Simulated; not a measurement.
# H8P4B16Cs4, r2SCAN: a self-consistent calculation at fixed positions

Program: an electronic-structure code (development build), plane waves with its own PAW datasets. The cell is a slab in vacuum. It was generated, and needn't be a real material.

## Input

Lengths are in Å, energies in eV and positions fractional. Keys for the starting density, mixing and convergence are left out.

```yaml
crystal:
  lattice:
    - [4.755567, 0.0, 0.0]
    - [-0.002027, -6.206453, 0.0]
    - [0.0, 0.0, 31.32726816]
  atoms:
    - { symbol: H, position: [0.149405, 0.749905, 0.27864216] }
    - { symbol: H, position: [0.65391, 0.750935, 0.51317302] }
    - { symbol: H, position: [0.636921, 0.24692, 0.34731122] }
    - { symbol: H, position: [0.145023, 0.251875, 0.5833751] }
    - { symbol: P, position: [0.061094, 0.760035, 0.48518139] }
    - { symbol: P, position: [0.551552, 0.759571, 0.72149192] }
    - { symbol: P, position: [0.236184, 0.261394, 0.37409178] }
    - { symbol: P, position: [0.735913, 0.263245, 0.60871657] }
    - { symbol: H, position: [0.145374, 0.495613, 0.42988647] }
    - { symbol: H, position: [0.643458, 0.501702, 0.66603926] }
    - { symbol: H, position: [0.147054, 0.002583, 0.43094768] }
    - { symbol: H, position: [0.649799, 0.997152, 0.66593386] }
    - { symbol: B, position: [0.825962, 0.756122, 0.27132912] }
    - { symbol: B, position: [0.328835, 0.757858, 0.50595104] }
    - { symbol: B, position: [0.965261, 0.256915, 0.35456476] }
    - { symbol: B, position: [0.465669, 0.253226, 0.58994315] }
    - { symbol: B, position: [0.343936, 0.752935, 0.28691173] }
    - { symbol: B, position: [0.840448, 0.753412, 0.52234104] }
    - { symbol: B, position: [0.454901, 0.252035, 0.33799837] }
    - { symbol: B, position: [0.952258, 0.253725, 0.57249409] }
    - { symbol: Cs, position: [0.54242, 0.24968, 0.49285438] }
    - { symbol: Cs, position: [0.040681, 0.248794, 0.72867088] }
    - { symbol: Cs, position: [0.750326, 0.749033, 0.36862582] }
    - { symbol: Cs, position: [0.249185, 0.750753, 0.60401139] }
    - { symbol: B, position: [0.980824, 0.939994, 0.45977466] }
    - { symbol: B, position: [0.485141, 0.939893, 0.69417] }
    - { symbol: B, position: [0.302969, 0.43884, 0.40149617] }
    - { symbol: B, position: [0.809591, 0.441225, 0.63609801] }
    - { symbol: B, position: [0.01093, 0.544717, 0.46173432] }
    - { symbol: B, position: [0.514923, 0.543806, 0.69774586] }
    - { symbol: B, position: [0.281708, 0.045497, 0.39902956] }
    - { symbol: B, position: [0.775018, 0.045477, 0.63362352] }
kpoints:
  mp_grid: { grid: [4, 3, 1], shift: [0.5, 0.0, 0.0] }
magnetization:
  spin_polarized: false
scf:
  occupations: { method: fermi_dirac }
  lower_state_search: "off"
hamiltonian:
  pseudopotentials: { kind: paw }
  xc: r2scan
efield:
  axis: 3
  dipole_correction: true
  amplitude: 0.059
basis:
  ecutwfc: 500
```

## Result

- Free energy: -28319.9941 eV per cell, -884.9998 eV per atom (its zero depends on the PAW datasets)
- Energy extrapolated to zero smearing: -28319.8110 eV per cell
- Valence electrons: 112
- k-points at the start of the run: 6
- Spin: not polarised

Electrons near each atom are the smooth valence density's integral over a sphere (radii in Å: H 0.66, P 1.39, B 1.15, Cs 1.40). The spheres may overlap, only waves up to 11 Å⁻¹ are summed, and the values aren't ionic charges.

| Atom | Electrons |
|---|---|
| H 1 | 1.03 |
| H 2 | 1.03 |
| H 3 | 1.05 |
| H 4 | 0.98 |
| P 5 | 7.73 |
| P 6 | 5.85 |
| P 7 | 7.74 |
| P 8 | 7.74 |
| H 9 | 0.90 |
| H 10 | 0.88 |
| H 11 | 0.88 |
| H 12 | 0.90 |
| B 13 | 2.03 |
| B 14 | 3.22 |
| B 15 | 3.17 |
| B 16 | 3.26 |
| B 17 | 2.62 |
| B 18 | 3.54 |
| B 19 | 3.56 |
| B 20 | 3.55 |
| Cs 21 | 6.74 |
| Cs 22 | 6.71 |
| Cs 23 | 6.73 |
| Cs 24 | 6.74 |
| B 25 | 3.49 |
| B 26 | 3.48 |
| B 27 | 3.53 |
| B 28 | 3.44 |
| B 29 | 3.27 |
| B 30 | 3.32 |
| B 31 | 3.25 |
| B 32 | 3.25 |

Long-wave Fourier components of the smooth valence density, as its integral over the cell times exp(-iG·r), in electrons:

| h k l | d, Å | Re | Im |
|---|---|---|---|
| 0 0 1 | 31.327 | -73.9 | 8.77 |
| 0 0 2 | 15.664 | 6.49 | -1.64 |
| 0 0 3 | 10.442 | 19.7 | -8.93 |
| 0 0 4 | 7.832 | -4.92 | 4.80 |
| 0 0 5 | 6.266 | -5.29 | 6.07 |
| 0 1 0 | 6.207 | 0.00 | -0.26 |
| 0 1 1 | 6.088 | 5.45 | 0.94 |
| 0 1 -1 | 6.088 | -5.35 | 0.81 |
| 0 1 2 | 5.770 | -0.90 | -0.33 |
| 0 1 -2 | 5.770 | 0.96 | -0.17 |
| 0 1 3 | 5.335 | -4.48 | -4.40 |
| 0 1 -3 | 5.335 | 3.57 | -4.37 |
| 0 0 6 | 5.221 | 0.45 | -4.36 |
| 0 1 4 | 4.864 | -0.57 | 9.91 |

This state isn't known to be the ground state.
